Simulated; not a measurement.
# ZrRb2Br6, a composed functional: a self-consistent calculation at fixed positions

Program: an electronic-structure code (development build), plane waves with its own PAW datasets. The cell is a known structure type with other elements put in, at an estimated volume. It was generated, and needn't be a real material.

## Input

Lengths are in Å, energies in eV and positions fractional. Keys for the starting density, mixing and convergence are left out.

```yaml
crystal:
  lattice:
    - [0.0, 5.269718, 5.269718]
    - [5.269718, 0.0, 5.269718]
    - [5.269718, 5.269718, 0.0]
  atoms:
    - { symbol: Zr, position: [0.0, 0.0, 0.0] }
    - { symbol: Rb, position: [0.25, 0.25, 0.25] }
    - { symbol: Rb, position: [0.75, 0.75, 0.75] }
    - { symbol: Br, position: [0.76, 0.24, 0.24] }
    - { symbol: Br, position: [0.24, 0.76, 0.24] }
    - { symbol: Br, position: [0.24, 0.76, 0.76] }
    - { symbol: Br, position: [0.76, 0.24, 0.76] }
    - { symbol: Br, position: [0.24, 0.24, 0.76] }
    - { symbol: Br, position: [0.76, 0.76, 0.24] }
kpoints:
  mp_grid: { grid: [2, 2, 2], shift: [0, 0, 0] }
magnetization:
  spin_polarized: false
scf:
  occupations: { method: fermi_dirac }
hamiltonian:
  pseudopotentials: { kind: paw }
  xc: { exchange: pbe, correlation: pbe, exx: { coeff: 0.41 } }
basis:
  ecutwfc: 420
```

## Result

The hybrid ran on the mesh above. Its free energy and density were then corrected to a 3×3×3 mesh, by adding the change that a PBE run showed between the two meshes.

- Free energy: -27462.0102 eV per cell, -3051.3345 eV per atom (its zero depends on the PAW datasets)
- Valence electrons: 72
- k-points at the start of the run: 3
- Spin: not polarised

Electrons near each atom are the smooth valence density's integral over a sphere (radii in Å: Zr 1.40, Rb 1.40, Br 1.40). The spheres may overlap, only waves up to 11 Å⁻¹ are summed, and the values aren't ionic charges.

| Atom | Electrons |
|---|---|
| Zr 1 | 10.04 |
| Rb 2 | 7.44 |
| Rb 3 | 7.44 |
| Br 4 | 6.20 |
| Br 5 | 6.20 |
| Br 6 | 6.20 |
| Br 7 | 6.20 |
| Br 8 | 6.20 |
| Br 9 | 6.20 |

Long-wave Fourier components of the smooth valence density, as its integral over the cell times exp(-iG·r), in electrons:

| h k l | d, Å | Re | Im |
|---|---|---|---|
| 0 0 1 | 6.085 | 11.7 | 0.00 |
| 0 1 0 | 6.085 | 11.7 | 0.00 |
| 1 0 0 | 6.085 | 11.7 | 0.00 |
| 1 1 1 | 6.085 | 11.7 | 0.00 |
| 0 1 1 | 5.270 | 6.47 | 0.00 |
| 1 0 1 | 5.270 | 6.47 | 0.00 |
| 1 1 0 | 5.270 | 6.47 | 0.00 |
| 0 1 -1 | 3.726 | 9.68 | 0.00 |
| 1 0 -1 | 3.726 | 9.68 | 0.00 |
| 1 1 2 | 3.726 | 9.68 | 0.00 |
| 1 2 1 | 3.726 | 9.68 | 0.00 |
| 1 -1 0 | 3.726 | 9.68 | 0.00 |
| 2 1 1 | 3.726 | 9.68 | 0.00 |
| 0 1 2 | 3.178 | 5.69 | 0.00 |

This state isn't known to be the ground state.
